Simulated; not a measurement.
# Ca4I2P2, PBE: a self-consistent calculation at fixed positions

Program: an electronic-structure code (development build), plane waves with its own PAW datasets. The cell is disordered. It was generated, and needn't be a real material.

## Input

Lengths are in Å, energies in eV and positions fractional. Keys for the starting density, mixing and convergence are left out.

```yaml
crystal:
  lattice:
    - [5.950534, -0.317654, 0.848482]
    - [-0.259157, 6.022432, 0.55443]
    - [0.002086, -1.160904, 7.512215]
  atoms:
    - { symbol: Ca, position: [0.608623, 0.119092, 0.698855] }
    - { symbol: Ca, position: [0.609391, 0.17855, 0.173959] }
    - { symbol: Ca, position: [0.071314, 0.804097, 0.771193] }
    - { symbol: Ca, position: [0.065234, 0.390742, 0.410175] }
    - { symbol: I, position: [0.158851, 0.309703, 0.965717] }
    - { symbol: I, position: [0.560421, 0.660659, 0.992298] }
    - { symbol: P, position: [0.706545, 0.747605, 0.352721] }
    - { symbol: P, position: [0.144469, 0.825889, 0.173114] }
kpoints:
  mp_grid: { grid: [3, 3, 3], shift: [0.0, 0.5, 0.0] }
magnetization:
  spin_polarized: false
scf:
  occupations: { method: gaussian, width: 0.1536 }
  lower_state_search: "off"
hamiltonian:
  pseudopotentials: { kind: paw }
  xc: pbe
basis:
  ecutwfc: 420
```

## Result

- Free energy: -23805.6501 eV per cell, -2975.7063 eV per atom (its zero depends on the PAW datasets)
- Energy extrapolated to zero smearing: -23805.6137 eV per cell
- Valence electrons: 84
- k-points at the start of the run: 14
- Spin: not polarised

Electrons near each atom are the smooth valence density's integral over a sphere (radii in Å: Ca 1.40, I 1.40, P 1.39). The spheres may overlap, only waves up to 11 Å⁻¹ are summed, and the values aren't ionic charges.

| Atom | Electrons |
|---|---|
| Ca 1 | 8.34 |
| Ca 2 | 8.35 |
| Ca 3 | 8.34 |
| Ca 4 | 8.32 |
| I 5 | 15.10 |
| I 6 | 15.10 |
| P 7 | 4.06 |
| P 8 | 4.13 |

Long-wave Fourier components of the smooth valence density, as the integral over the cell of the density times exp(-iG·r), in electrons:

| h k l | d, Å | Re | Im |
|---|---|---|---|
| 0 0 1 | 7.509 | 24.9 | 1.18 |
| 0 1 0 | 6.026 | -5.42 | -4.00 |
| 1 0 0 | 5.937 | -1.99 | -2.57 |
| 1 0 1 | 5.020 | -5.85 | -4.39 |
| 0 1 -1 | 4.819 | -3.32 | -3.04 |
| 0 1 1 | 4.589 | -9.27 | 6.82 |
| 1 -1 0 | 4.394 | 2.31 | 11.9 |
| 1 0 -1 | 4.363 | -12.6 | -8.78 |
| 1 1 0 | 4.081 | -11.1 | 1.23 |
| 1 -1 1 | 4.053 | 20.3 | 9.39 |
| 0 0 2 | 3.754 | 8.13 | 5.05 |
| 1 1 1 | 3.687 | -4.65 | -7.19 |
| 1 -1 -1 | 3.577 | 12.4 | 6.73 |
| 1 1 -1 | 3.492 | 4.97 | -12.7 |

This state isn't known to be the ground state.
